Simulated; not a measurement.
# O9P3KNi, a composed functional: a self-consistent calculation at fixed positions

Program: an electronic-structure code (development build), plane waves with its own PAW datasets. The cell is strained, with displaced atoms. It was generated, and needn't be a real material.

## Input

Lengths are in Å, energies in eV and positions fractional. Keys for the starting density, mixing and convergence are left out.

```yaml
crystal:
  lattice:
    - [5.150284, 3.017035, 2.396436]
    - [-5.160304, 3.010114, 2.426862]
    - [-0.011003, -5.999592, 2.377112]
  atoms:
    - { symbol: O, position: [0.666002, 0.926566, 0.960098] }
    - { symbol: O, position: [0.9483, 0.654941, 0.903408] }
    - { symbol: O, position: [0.879591, 0.948114, 0.644783] }
    - { symbol: P, position: [0.469599, 0.022467, 0.90419] }
    - { symbol: P, position: [0.886688, 0.49857, 0.043742] }
    - { symbol: P, position: [0.043852, 0.920973, 0.470178] }
    - { symbol: O, position: [0.29676, 0.907054, 0.630774] }
    - { symbol: O, position: [0.612296, 0.285859, 0.874736] }
    - { symbol: O, position: [0.865086, 0.595965, 0.263147] }
    - { symbol: K, position: [0.505196, 0.487688, 0.503294] }
    - { symbol: O, position: [0.357633, 0.096232, 0.074943] }
    - { symbol: O, position: [0.070863, 0.367949, 0.105923] }
    - { symbol: O, position: [0.129163, 0.087978, 0.373151] }
    - { symbol: Ni, position: [0.996756, 0.020926, 0.996805] }
kpoints:
  mp_grid: { grid: [3, 3, 3], shift: [0.0, 0.0, 0.5] }
magnetization:
  spin_polarized: false
scf:
  occupations: { method: methfessel_paxton, width: 0.0167 }
  lower_state_search: "off"
hamiltonian:
  pseudopotentials: { kind: paw }
  xc: { exchange: r2scan, correlation: pbesol }
basis:
  ecutwfc: 500
```

## Result

- Free energy: -14811.4179 eV per cell, -1057.9584 eV per atom (its zero depends on the PAW datasets)
- Energy extrapolated to zero smearing: -14811.4178 eV per cell
- Valence electrons: 96
- k-points at the start of the run: 14
- Spin: not polarised

Electrons near each atom are the smooth valence density's integral over a sphere (radii in Å: O 0.95, P 1.39, K 1.40, Ni 1.38). The spheres may overlap, only waves up to 11 Å⁻¹ are summed, and the values aren't ionic charges.

| Atom | Electrons |
|---|---|
| O 1 | 5.88 |
| O 2 | 5.82 |
| O 3 | 5.65 |
| P 4 | 8.51 |
| P 5 | 8.89 |
| P 6 | 7.33 |
| O 7 | 6.01 |
| O 8 | 5.89 |
| O 9 | 6.04 |
| K 10 | 7.82 |
| O 11 | 5.89 |
| O 12 | 5.79 |
| O 13 | 5.95 |
| Ni 14 | 17.58 |

Long-wave Fourier components of the smooth valence density, as the integral over the cell of the density times exp(-iG·r), in electrons:

| h k l | d, Å | Re | Im |
|---|---|---|---|
| 0 1 0 | 5.633 | 23.3 | -2.27 |
| 1 0 0 | 5.608 | 21.3 | 3.36 |
| 0 0 1 | 5.605 | 23.6 | 2.35 |
| 1 0 -1 | 5.194 | 20.5 | 18.1 |
| 0 1 -1 | 5.188 | 18.3 | -18.1 |
| 1 -1 0 | 5.155 | 18.7 | -16.4 |
| 1 1 -1 | 3.833 | -0.97 | -6.15 |
| 1 -1 -1 | 3.804 | -4.54 | 5.72 |
| 1 -1 1 | 3.784 | -4.54 | -2.42 |
| 1 1 0 | 3.352 | 4.87 | -3.16 |
| 0 1 1 | 3.342 | 6.84 | 0.98 |
| 1 0 1 | 3.329 | 8.59 | -0.05 |
| 0 2 -1 | 3.079 | 15.2 | -3.87 |
| 2 0 -1 | 3.073 | 15.7 | -1.47 |

This state isn't known to be the ground state. Spin polarisation was switched off, and a magnetic state may lie much lower.
